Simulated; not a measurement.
# AlS8Mo4, PBE: a self-consistent calculation at fixed positions

Program: an electronic-structure code (development build), plane waves with its own PAW datasets. The cell is strained, with displaced atoms. It was generated, and needn't be a real material.

## Input

Lengths are in Å, energies in eV and positions fractional. Keys for the starting density, mixing and convergence are left out.

```yaml
crystal:
  lattice:
    - [0.164751, 4.878287, 4.995517]
    - [4.879785, 0.127545, 5.032723]
    - [4.970695, 5.006403, 0.036635]
  atoms:
    - { symbol: Al, position: [0.999263, 0.007087, 0.004519] }
    - { symbol: S, position: [0.616767, 0.649829, 0.644965] }
    - { symbol: S, position: [0.072778, 0.647019, 0.629946] }
    - { symbol: S, position: [0.643738, 0.640699, 0.092992] }
    - { symbol: S, position: [0.628186, 0.080963, 0.637686] }
    - { symbol: S, position: [0.117345, 0.138421, 0.129485] }
    - { symbol: S, position: [0.612556, 0.127542, 0.126939] }
    - { symbol: S, position: [0.131587, 0.119325, 0.593368] }
    - { symbol: S, position: [0.150308, 0.595742, 0.111348] }
    - { symbol: Mo, position: [0.411045, 0.374561, 0.403626] }
    - { symbol: Mo, position: [0.822221, 0.385293, 0.378888] }
    - { symbol: Mo, position: [0.400454, 0.393228, 0.816184] }
    - { symbol: Mo, position: [0.399894, 0.795461, 0.404951] }
kpoints:
  mp_grid: { grid: [3, 3, 3], shift: [0.0, 0.0, 0.5] }
magnetization:
  spin_polarized: false
scf:
  occupations: { method: fermi_dirac }
  lower_state_search: "off"
hamiltonian:
  pseudopotentials: { kind: paw }
  xc: pbe
basis:
  ecutwfc: 420
```

## Result

- Free energy: -27587.5588 eV per cell, -2122.1199 eV per atom (its zero depends on the PAW datasets)
- Energy extrapolated to zero smearing: -27587.4571 eV per cell
- Valence electrons: 107
- k-points at the start of the run: 14
- Spin: not polarised

Electrons near each atom are the smooth valence density's integral over a sphere (radii in Å: Al 1.40, S 1.32, Mo 1.40). The spheres may overlap, only waves up to 11 Å⁻¹ are summed, and the values aren't ionic charges.

| Atom | Electrons |
|---|---|
| Al 1 | 2.59 |
| S 2 | 5.42 |
| S 3 | 5.35 |
| S 4 | 5.52 |
| S 5 | 5.54 |
| S 6 | 5.53 |
| S 7 | 5.50 |
| S 8 | 5.44 |
| S 9 | 5.45 |
| Mo 10 | 12.73 |
| Mo 11 | 12.77 |
| Mo 12 | 12.71 |
| Mo 13 | 12.82 |

Long-wave Fourier components of the smooth valence density, as its integral over the cell times exp(-iG·r), in electrons:

| h k l | d, Å | Re | Im |
|---|---|---|---|
| 1 1 1 | 5.791 | -21.9 | 8.86 |
| 0 0 1 | 5.734 | -20.1 | -9.62 |
| 0 1 0 | 5.589 | -19.5 | -10.5 |
| 1 0 0 | 5.533 | -21.2 | -8.39 |
| 1 1 0 | 4.995 | 9.81 | 0.18 |
| 1 0 1 | 4.873 | 11.6 | -1.02 |
| 0 1 1 | 4.837 | 4.53 | 0.47 |
| 1 1 2 | 3.527 | 3.39 | 3.55 |
| 1 2 1 | 3.502 | 3.77 | -0.75 |
| 0 1 -1 | 3.490 | 4.04 | -0.85 |
| 2 1 1 | 3.487 | 4.21 | -1.11 |
| 1 0 -1 | 3.449 | 2.75 | 1.87 |
| 1 -1 0 | 3.346 | 3.44 | 0.66 |
| 2 2 1 | 3.024 | 6.86 | 13.4 |

This state isn't known to be the ground state.
